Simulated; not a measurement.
# O7In2Ge2, a composed functional: a self-consistent calculation at fixed positions

Program: an electronic-structure code (development build), plane waves with its own PAW datasets. The cell is a slab in vacuum. It was generated, and needn't be a real material.

## Input

Lengths are in Å, energies in eV and positions fractional. Keys for the starting density, mixing and convergence are left out.

```yaml
crystal:
  lattice:
    - [4.979411, 0.0, 0.0]
    - [1.232187, 6.327627, 0.0]
    - [0.0, 0.0, 13.683845]
  atoms:
    - { symbol: O, position: [0.9421, 0.622749, 0.271303] }
    - { symbol: O, position: [0.730108, 0.00514, 0.276773] }
    - { symbol: O, position: [0.178585, 0.197191, 0.265521] }
    - { symbol: O, position: [0.258539, 0.342962, 0.049139] }
    - { symbol: O, position: [0.701252, 0.841194, 0.049688] }
    - { symbol: O, position: [0.693517, 0.36434, 0.173191] }
    - { symbol: O, position: [0.246405, 0.835182, 0.167837] }
    - { symbol: In, position: [0.47513, 0.079313, 0.148966] }
    - { symbol: In, position: [0.460862, 0.609067, 0.075725] }
    - { symbol: Ge, position: [0.050934, 0.828516, 0.273666] }
    - { symbol: Ge, position: [0.890994, 0.380406, 0.263461] }
kpoints:
  mp_grid: { grid: [4, 3, 1], shift: [0.0, 0.0, 0.0] }
magnetization:
  spin_polarized: false
scf:
  occupations: { method: cold, width: 0.1535 }
  lower_state_search: "off"
hamiltonian:
  pseudopotentials: { kind: paw }
  xc:
    exchange: { pbe: { weight: 1.0, kappa: 0.727, mu: 0.2446 } }
    correlation: pbe
basis:
  ecutwfc: 420
```

## Result

- Free energy: -23815.6505 eV per cell, -2165.0591 eV per atom (its zero depends on the PAW datasets)
- Energy extrapolated to zero smearing: -23815.6606 eV per cell
- Valence electrons: 96
- k-points at the start of the run: 7
- Spin: not polarised

Electrons near each atom are the smooth valence density's integral over a sphere (radii in Å: O 0.95, In 1.40, Ge 1.40). The spheres may overlap, only waves up to 11 Å⁻¹ are summed, and the values aren't ionic charges.

| Atom | Electrons |
|---|---|
| O 1 | 6.14 |
| O 2 | 5.66 |
| O 3 | 5.74 |
| O 4 | 5.43 |
| O 5 | 5.48 |
| O 6 | 5.85 |
| O 7 | 5.78 |
| In 8 | 11.48 |
| In 9 | 11.50 |
| Ge 10 | 15.16 |
| Ge 11 | 15.54 |

Long-wave Fourier components of the smooth valence density, as its integral over the cell times exp(-iG·r), in electrons:

| h k l | d, Å | Re | Im |
|---|---|---|---|
| 0 0 1 | 13.684 | 30.2 | -74.4 |
| 0 0 2 | 6.842 | -34.6 | -26.0 |
| 0 1 0 | 6.328 | 0.83 | 2.99 |
| 0 1 1 | 5.743 | -2.80 | -0.79 |
| 0 1 -1 | 5.743 | -2.99 | 5.94 |
| 1 0 0 | 4.888 | 3.30 | 1.58 |
| 0 1 2 | 4.646 | -6.69 | 4.61 |
| 0 1 -2 | 4.646 | -6.32 | 4.54 |
| 1 0 1 | 4.603 | -16.4 | -16.0 |
| 1 0 -1 | 4.603 | -23.2 | 7.45 |
| 0 0 3 | 4.561 | 1.92 | 15.4 |
| 1 1 0 | 4.285 | -3.09 | -0.30 |
| 1 1 1 | 4.089 | -3.66 | -0.08 |
| 1 1 -1 | 4.089 | -0.50 | -0.83 |

This state isn't known to be the ground state.
